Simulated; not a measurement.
# Sr2I2S4, r2SCAN: a self-consistent calculation at fixed positions

Program: an electronic-structure code (development build), plane waves with its own PAW datasets. The cell is a known structure type with other elements put in, then strained and with its atoms displaced. It was generated, and needn't be a real material.

## Input

Lengths are in Å, energies in eV and positions fractional. Keys for the starting density, mixing and convergence are left out.

```yaml
crystal:
  lattice:
    - [4.330086, -0.03636, 0.002581]
    - [-0.040915, 5.185755, -0.182168]
    - [0.00572, -0.358792, 10.265349]
  atoms:
    - { symbol: Sr, position: [0.107575, 0.714915, 0.320665] }
    - { symbol: Sr, position: [0.715151, 0.244087, 0.67645] }
    - { symbol: I, position: [0.758971, 0.296739, 0.095679] }
    - { symbol: I, position: [0.245001, 0.746882, 0.923552] }
    - { symbol: S, position: [0.768634, 0.748111, 0.067959] }
    - { symbol: S, position: [0.262064, 0.294739, 0.957407] }
    - { symbol: S, position: [0.699167, 0.254156, 0.349305] }
    - { symbol: S, position: [0.224471, 0.748155, 0.675508] }
kpoints:
  mp_grid: { grid: [4, 4, 2], shift: [0.0, 0.5, 0.0] }
magnetization:
  spin_polarized: false
scf:
  occupations: { method: fermi_dirac }
  lower_state_search: "off"
hamiltonian:
  pseudopotentials: { kind: paw }
  xc: r2scan
basis:
  ecutwfc: 500
```

## Result

- Free energy: -25790.5993 eV per cell, -3223.8249 eV per atom (its zero depends on the PAW datasets)
- Energy extrapolated to zero smearing: -25790.5632 eV per cell
- Valence electrons: 78
- k-points at the start of the run: 16
- Spin: not polarised

Electrons near each atom are the smooth valence density's integral over a sphere (radii in Å: Sr 1.40, I 1.40, S 1.32). The spheres may overlap, only waves up to 11 Å⁻¹ are summed, and the values aren't ionic charges.

| Atom | Electrons |
|---|---|
| Sr 1 | 7.93 |
| Sr 2 | 7.87 |
| I 3 | 15.22 |
| I 4 | 15.20 |
| S 5 | 5.51 |
| S 6 | 5.47 |
| S 7 | 5.28 |
| S 8 | 5.27 |

Long-wave Fourier components of the smooth valence density, as its integral over the cell times exp(-iG·r), in electrons:

| h k l | d, Å | Re | Im |
|---|---|---|---|
| 0 0 1 | 10.246 | 24.2 | -2.15 |
| 0 1 0 | 5.176 | -7.12 | 0.59 |
| 0 0 2 | 5.123 | 6.75 | -2.14 |
| 0 1 -1 | 4.756 | 2.14 | -1.38 |
| 0 1 1 | 4.495 | -9.95 | 5.28 |
| 1 0 0 | 4.330 | 4.30 | 2.10 |
| 1 0 1 | 3.989 | 13.0 | -6.84 |
| 1 0 -1 | 3.988 | -12.9 | 1.99 |
| 0 1 -2 | 3.776 | 16.6 | -0.36 |
| 0 1 2 | 3.520 | -18.9 | 2.26 |
| 0 0 3 | 3.416 | 18.5 | -1.76 |
| 1 -1 0 | 3.348 | -30.6 | -8.21 |
| 1 0 2 | 3.307 | 22.6 | -1.07 |
| 1 0 -2 | 3.306 | -25.4 | -5.01 |

This state isn't known to be the ground state.
